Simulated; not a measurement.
# S4GaInCd, r2SCAN0: a self-consistent calculation at fixed positions

Program: an electronic-structure code (development build), plane waves with its own PAW datasets. The cell is strained, with displaced atoms. It was generated, and needn't be a real material.

## Input

Lengths are in Å, energies in eV and positions fractional. Keys for the starting density, mixing and convergence are left out.

```yaml
crystal:
  lattice:
    - [3.985752, 0.001055, 0.000607]
    - [-1.991962, 3.452514, 0.000198]
    - [0.001972, 0.001881, 12.949794]
  atoms:
    - { symbol: S, position: [0.995095, 0.976083, 0.344017] }
    - { symbol: S, position: [0.311192, 0.641808, 0.090303] }
    - { symbol: Ga, position: [0.307966, 0.656688, 0.28353] }
    - { symbol: In, position: [0.352057, 0.690962, 0.811397] }
    - { symbol: Cd, position: [0.943877, 0.975466, 0.549048] }
    - { symbol: S, position: [0.736901, 0.346659, 0.931051] }
    - { symbol: S, position: [0.322173, 0.627048, 0.596522] }
kpoints:
  mp_grid: { grid: [3, 3, 1], shift: [0, 0, 0] }
magnetization:
  spin_polarized: false
scf:
  occupations: { method: fermi_dirac }
hamiltonian:
  pseudopotentials: { kind: paw }
  xc: r2scan0
basis:
  ecutwfc: 500
```

## Result

The hybrid ran on the mesh above. Its free energy and density were then corrected to a 5×5×2 mesh, by adding the change that an r2SCAN run showed between the two meshes.

- Free energy: -21291.5996 eV per cell, -3041.6571 eV per atom (its zero depends on the PAW datasets)
- Valence electrons: 70
- k-points at the start of the run: 5
- Spin: not polarised

Electrons near each atom are the smooth valence density's integral over a sphere (radii in Å: S 1.32, Ga 1.40, In 1.40, Cd 1.40). The spheres may overlap, only waves up to 11 Å⁻¹ are summed, and the values aren't ionic charges.

| Atom | Electrons |
|---|---|
| S 1 | 5.38 |
| S 2 | 4.98 |
| Ga 3 | 11.82 |
| In 4 | 11.22 |
| Cd 5 | 18.97 |
| S 6 | 5.01 |
| S 7 | 5.57 |

Long-wave Fourier components of the smooth valence density, as the integral over the cell of the density times exp(-iG·r), in electrons:

| h k l | d, Å | Re | Im |
|---|---|---|---|
| 0 0 1 | 12.950 | -14.2 | 2.91 |
| 0 0 2 | 6.475 | 1.37 | 1.13 |
| 0 0 3 | 4.317 | -7.09 | 20.4 |
| 0 1 0 | 3.453 | 3.25 | 20.7 |
| 1 0 0 | 3.453 | 5.62 | -13.4 |
| 1 -1 0 | 3.451 | 2.52 | 21.2 |
| 0 1 1 | 3.337 | -15.1 | -0.19 |
| 1 0 1 | 3.337 | -21.0 | -2.72 |
| 0 1 -1 | 3.336 | -18.0 | -6.46 |
| 1 0 -1 | 3.336 | -10.4 | -2.67 |
| 1 -1 1 | 3.335 | -17.5 | -1.29 |
| 1 -1 -1 | 3.335 | -18.5 | -5.69 |
| 0 0 4 | 3.237 | 4.05 | -31.7 |
| 1 0 2 | 3.047 | 18.4 | 8.24 |

This state isn't known to be the ground state.
